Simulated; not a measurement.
# Ga4La6Se16Na2, r2SCAN: a self-consistent calculation at fixed positions

Program: an electronic-structure code (development build), plane waves with its own PAW datasets. The cell is a slab in vacuum. It was generated, and needn't be a real material.

## Input

Lengths are in Å, energies in eV and positions fractional. Keys for the starting density, mixing and convergence are left out.

```yaml
crystal:
  lattice:
    - [8.281849, 0.0, 0.0]
    - [4.20343, -6.874712, 0.0]
    - [0.0, 0.0, 28.36167176]
  atoms:
    - { symbol: Ga, position: [0.68056, 0.666348, 0.33411791] }
    - { symbol: Ga, position: [0.732105, 0.651165, 0.56275302] }
    - { symbol: Ga, position: [0.358691, 0.328019, 0.38194378] }
    - { symbol: Ga, position: [0.409513, 0.31519, 0.60847394] }
    - { symbol: La, position: [0.544554, 0.487893, 0.47506906] }
    - { symbol: La, position: [0.598442, 0.477538, 0.69793298] }
    - { symbol: La, position: [0.552542, 0.981903, 0.47340307] }
    - { symbol: La, position: [0.60218, 0.969926, 0.70029975] }
    - { symbol: La, position: [0.043002, 0.493365, 0.47381585] }
    - { symbol: La, position: [0.097776, 0.471514, 0.69925077] }
    - { symbol: Se, position: [0.703148, 0.647492, 0.42068482] }
    - { symbol: Se, position: [0.750978, 0.638104, 0.64590592] }
    - { symbol: Se, position: [0.340518, 0.329726, 0.29970025] }
    - { symbol: Se, position: [0.395285, 0.316422, 0.52557587] }
    - { symbol: Se, position: [0.832133, 0.345609, 0.29999086] }
    - { symbol: Se, position: [0.87697, 0.339526, 0.52503916] }
    - { symbol: Se, position: [0.360284, 0.819759, 0.3003827] }
    - { symbol: Se, position: [0.41527, 0.803113, 0.52555231] }
    - { symbol: Se, position: [0.821983, 0.822107, 0.30012787] }
    - { symbol: Se, position: [0.885497, 0.803583, 0.52553311] }
    - { symbol: Se, position: [0.203638, 0.171062, 0.41896298] }
    - { symbol: Se, position: [0.25931, 0.156366, 0.64710239] }
    - { symbol: Se, position: [0.671638, 0.168915, 0.4176129] }
    - { symbol: Se, position: [0.724489, 0.157893, 0.64563974] }
    - { symbol: Se, position: [0.210492, 0.635849, 0.41911308] }
    - { symbol: Se, position: [0.269402, 0.620335, 0.6451615] }
    - { symbol: Na, position: [0.019329, 0.001834, 0.36034526] }
    - { symbol: Na, position: [0.069904, 0.978212, 0.58540752] }
kpoints:
  mp_grid: { grid: [3, 3, 1], shift: [0.0, 0.5, 0.0] }
magnetization:
  spin_polarized: false
scf:
  occupations: { method: gaussian, width: 0.0112 }
  lower_state_search: "off"
hamiltonian:
  pseudopotentials: { kind: paw }
  xc: r2scan
efield:
  axis: 3
  dipole_correction: true
basis:
  ecutwfc: 500
```

## Result

- Free energy: -143397.9775 eV per cell, -5121.3563 eV per atom (its zero depends on the PAW datasets)
- Energy extrapolated to zero smearing: -143397.9764 eV per cell
- Valence electrons: 392
- k-points at the start of the run: 5
- Spin: not polarised

Electrons near each atom are the smooth valence density's integral over a sphere (radii in Å: Ga 1.40, La 1.40, Se 1.40, Na 1.40). The spheres may overlap, only waves up to 11 Å⁻¹ are summed, and the values aren't ionic charges.

| Atom | Electrons |
|---|---|
| Ga 1 | 12.14 |
| Ga 2 | 12.22 |
| Ga 3 | 12.23 |
| Ga 4 | 12.22 |
| La 5 | 8.50 |
| La 6 | 8.34 |
| La 7 | 8.45 |
| La 8 | 8.28 |
| La 9 | 8.52 |
| La 10 | 8.31 |
| Se 11 | 15.34 |
| Se 12 | 15.35 |
| Se 13 | 14.70 |
| Se 14 | 15.35 |
| Se 15 | 14.76 |
| Se 16 | 15.28 |
| Se 17 | 14.71 |
| Se 18 | 15.31 |
| Se 19 | 14.77 |
| Se 20 | 15.30 |
| Se 21 | 15.20 |
| Se 22 | 15.23 |
| Se 23 | 15.27 |
| Se 24 | 15.27 |
| Se 25 | 15.26 |
| Se 26 | 15.26 |
| Na 27 | 8.23 |
| Na 28 | 8.21 |

Long-wave Fourier components of the smooth valence density, as its integral over the cell times exp(-iG·r), in electrons:

| h k l | d, Å | Re | Im |
|---|---|---|---|
| 0 0 1 | 28.362 | -271 | -14.5 |
| 0 0 2 | 14.181 | 39.3 | 4.59 |
| 0 0 3 | 9.454 | 75.4 | 12.9 |
| 1 1 0 | 7.123 | -34.0 | 8.76 |
| 0 0 4 | 7.090 | -24.4 | -2.04 |
| 1 0 0 | 7.066 | -38.4 | 15.3 |
| 1 1 1 | 6.908 | 12.2 | -8.58 |
| 1 1 -1 | 6.908 | 33.2 | -5.39 |
| 0 1 0 | 6.875 | -39.5 | -4.38 |
| 1 0 1 | 6.856 | 25.7 | -13.1 |
| 1 0 -1 | 6.856 | 25.2 | -4.00 |
| 0 1 1 | 6.681 | 34.9 | -1.46 |
| 0 1 -1 | 6.681 | 19.9 | 8.43 |
| 1 1 2 | 6.365 | 1.18 | 0.51 |

This state isn't known to be the ground state.
